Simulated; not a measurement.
# Au2GeLu, RPBE: a self-consistent calculation at fixed positions

Program: an electronic-structure code (development build), plane waves with its own PAW datasets. The cell is a known structure type with other elements put in, then strained and with its atoms displaced. It was generated, and needn't be a real material.

## Input

Lengths are in Å, energies in eV and positions fractional. Keys for the starting density, mixing and convergence are left out.

```yaml
crystal:
  lattice:
    - [0.047978, 3.241769, 3.283769]
    - [3.387837, -0.127036, 3.458782]
    - [3.348918, 3.377864, -0.088117]
  atoms:
    - { symbol: Au, position: [0.289998, 0.206391, 0.240821] }
    - { symbol: Au, position: [0.726862, 0.781533, 0.772777] }
    - { symbol: Ge, position: [0.011619, 0.00948, 0.974709] }
    - { symbol: Lu, position: [0.421673, 0.456684, 0.553575] }
kpoints:
  mp_grid: { grid: [5, 5, 5], shift: [0.5, 0.0, 0.0] }
magnetization:
  spin_polarized: false
scf:
  occupations: { method: fermi_dirac }
  lower_state_search: "off"
hamiltonian:
  pseudopotentials: { kind: paw }
  xc: rpbe
basis:
  ecutwfc: 420
```

## Result

- Free energy: -45373.5862 eV per cell, -11343.3965 eV per atom (its zero depends on the PAW datasets)
- Energy extrapolated to zero smearing: -45373.5634 eV per cell
- Valence electrons: 77
- k-points at the start of the run: 63
- Spin: not polarised

Electrons near each atom are the smooth valence density's integral over a sphere (radii in Å: Au 1.40, Ge 1.40, Lu 1.40). The spheres may overlap, only waves up to 11 Å⁻¹ are summed, and the values aren't ionic charges.

| Atom | Electrons |
|---|---|
| Au 1 | 17.97 |
| Au 2 | 18.02 |
| Ge 3 | 12.85 |
| Lu 4 | 23.03 |

Long-wave Fourier components of the smooth valence density, as its integral over the cell times exp(-iG·r), in electrons:

| h k l | d, Å | Re | Im |
|---|---|---|---|
| 0 1 0 | 4.028 | -1.29 | -5.76 |
| 0 0 1 | 3.967 | -4.83 | 8.14 |
| 1 1 1 | 3.834 | -10.6 | -7.56 |
| 1 0 0 | 3.762 | -11.6 | -9.61 |
| 1 1 0 | 3.407 | -2.49 | 11.9 |
| 1 0 1 | 3.366 | 2.78 | 6.17 |
| 0 1 1 | 3.344 | 4.16 | -0.05 |
| 0 1 -1 | 2.493 | 39.9 | 8.35 |
| 1 2 1 | 2.418 | 37.0 | 8.90 |
| 1 1 2 | 2.377 | 40.3 | 1.07 |
| 1 -1 0 | 2.367 | 38.8 | 1.57 |
| 1 0 -1 | 2.356 | 35.0 | 8.63 |
| 2 1 1 | 2.307 | 34.1 | 9.05 |
| 1 2 0 | 2.108 | -3.41 | -12.9 |

This state isn't known to be the ground state.
